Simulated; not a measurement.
# SiFe2V, a composed functional: a self-consistent calculation at fixed positions

Program: an electronic-structure code (development build), plane waves with its own PAW datasets. The cell matches entry 1539793 of the Crystallography Open Database, at 1.008 times its volume per atom.

## Input

Lengths are in Å, energies in eV and positions fractional. Keys for the starting density, mixing and convergence are left out.

```yaml
crystal:
  lattice:
    - [0.0, 2.822447, 2.822447]
    - [2.822447, 0.0, 2.822447]
    - [2.822447, 2.822447, 0.0]
  atoms:
    - { symbol: Si, position: [0.5, 0.5, 0.5] }
    - { symbol: Fe, position: [0.25, 0.25, 0.25] }
    - { symbol: Fe, position: [0.75, 0.75, 0.75] }
    - { symbol: V, position: [0.0, 0.0, 0.0] }
kpoints:
  mp_grid: { grid: [6, 6, 6], shift: [0.0, 0.0, 0.0] }
magnetization:
  spin_polarized: false
scf:
  occupations: { method: gaussian, width: 0.0163 }
  lower_state_search: "off"
hamiltonian:
  pseudopotentials: { kind: paw }
  xc: { exchange: { b88: 0.29, pbe: 0.71 }, correlation: pbesol }
basis:
  ecutwfc: 420
```

## Result

- Free energy: -12532.8985 eV per cell, -3133.2246 eV per atom (its zero depends on the PAW datasets)
- Energy extrapolated to zero smearing: -12532.8975 eV per cell
- Valence electrons: 49
- k-points at the start of the run: 16
- Spin: not polarised

Electrons near each atom are the smooth valence density's integral over a sphere (radii in Å: Si 1.40, Fe 1.40, V 1.40). The spheres may overlap, only waves up to 11 Å⁻¹ are summed, and the values aren't ionic charges.

| Atom | Electrons |
|---|---|
| Si 1 | 3.95 |
| Fe 2 | 16.34 |
| Fe 3 | 16.34 |
| V 4 | 12.75 |

Long-wave Fourier components of the smooth valence density, as its integral over the cell times exp(-iG·r), in electrons:

| h k l | d, Å | Re | Im |
|---|---|---|---|
| 0 0 1 | 3.259 | 7.50 | 0.00 |
| 0 1 0 | 3.259 | 7.50 | 0.00 |
| 1 0 0 | 3.259 | 7.50 | 0.00 |
| 1 1 1 | 3.259 | 7.50 | 0.00 |
| 0 1 1 | 2.822 | -13.3 | 0.00 |
| 1 0 1 | 2.822 | -13.3 | 0.00 |
| 1 1 0 | 2.822 | -13.3 | 0.00 |
| 0 1 -1 | 1.996 | 22.4 | 0.00 |
| 1 0 -1 | 1.996 | 22.4 | 0.00 |
| 1 1 2 | 1.996 | 22.4 | 0.00 |
| 1 2 1 | 1.996 | 22.4 | 0.00 |
| 1 -1 0 | 1.996 | 22.4 | 0.00 |
| 2 1 1 | 1.996 | 22.4 | 0.00 |
| 0 1 2 | 1.702 | 4.73 | 0.00 |

This state isn't known to be the ground state.
